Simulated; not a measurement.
# IrI3N, PBE with spin-orbit coupling: a self-consistent calculation at fixed positions

Program: an electronic-structure code (development build), plane waves with its own PAW datasets. The cell is a known structure type with other elements put in, at an estimated volume. It was generated, and needn't be a real material.

## Input

Lengths are in Å, energies in eV and positions fractional. Keys for the starting density, mixing and convergence are left out.

```yaml
crystal:
  lattice:
    - [5.340065, 0.0, 0.0]
    - [0.0, 5.340065, 0.0]
    - [0.0, 0.0, 5.340065]
  atoms:
    - { symbol: Ir, position: [0.0, 0.0, 0.0], spin: 1, spin_axis: [0.0, 0.0, 1.0] }
    - { symbol: I, position: [0.0, 0.5, 0.5] }
    - { symbol: I, position: [0.5, 0.0, 0.5] }
    - { symbol: I, position: [0.5, 0.5, 0.0] }
    - { symbol: "N", position: [0.5, 0.5, 0.5] }
kpoints:
  mp_grid: { grid: [4, 4, 4], shift: [0.0, 0.0, 0.0] }
magnetization:
  noncollinear: true
  spin_orbit: true
scf:
  occupations: { method: fermi_dirac }
hamiltonian:
  pseudopotentials: { kind: paw_fr }
  xc: pbe
basis:
  ecutwfc: 420
```

## Result

- Free energy: -34889.9434 eV per cell, -6977.9887 eV per atom (its zero depends on the PAW datasets)
- Energy extrapolated to zero smearing: -34889.8537 eV per cell
- Valence electrons: 73
- k-points at the start of the run: 18
- Spin: spinor wavefunctions
- Total spin moment of the cell: about (0.0, 0.0, 2.1) μB

Electrons near each atom are the smooth valence density's integral over a sphere (radii in Å: Ir 1.40, I 1.40, N 1.02). The spheres may overlap, only waves up to 11 Å⁻¹ are summed, and the values aren't ionic charges. The spin moments are the program's own, under a smooth weight round each atom that overlaps its neighbours', so an atom can show some of a neighbour's spin and they needn't add up to the total.

| Atom | Electrons | Spin moment (x, y, z), μB |
|---|---|---|
| Ir 1 | 15.17 | 0.00, 0.00, 1.30 |
| I 2 | 14.88 | 0.00, 0.00, 0.07 |
| I 3 | 14.88 | 0.00, 0.00, 0.07 |
| I 4 | 14.88 | 0.00, 0.00, 0.05 |
| N 5 | 4.30 | 0.00, 0.00, -0.03 |

Long-wave Fourier components of the smooth valence density, as its integral over the cell times exp(-iG·r), in electrons:

| h k l | d, Å | Re | Im |
|---|---|---|---|
| 0 0 1 | 5.340 | -4.34 | 0.00 |
| 0 1 0 | 5.340 | -4.34 | 0.00 |
| 1 0 0 | 5.340 | -4.34 | 0.00 |
| 0 1 1 | 3.776 | 3.68 | 0.00 |
| 0 1 -1 | 3.776 | 3.68 | 0.00 |
| 1 0 1 | 3.776 | 3.68 | 0.00 |
| 1 0 -1 | 3.776 | 3.68 | 0.00 |
| 1 1 0 | 3.776 | 3.69 | 0.00 |
| 1 -1 0 | 3.776 | 3.69 | 0.00 |
| 1 1 1 | 3.083 | 37.6 | 0.00 |
| 1 1 -1 | 3.083 | 37.6 | 0.00 |
| 1 -1 1 | 3.083 | 37.6 | 0.00 |
| 1 -1 -1 | 3.083 | 37.6 | 0.00 |
| 0 0 2 | 2.670 | 38.8 | 0.00 |

This state isn't known to be the ground state.
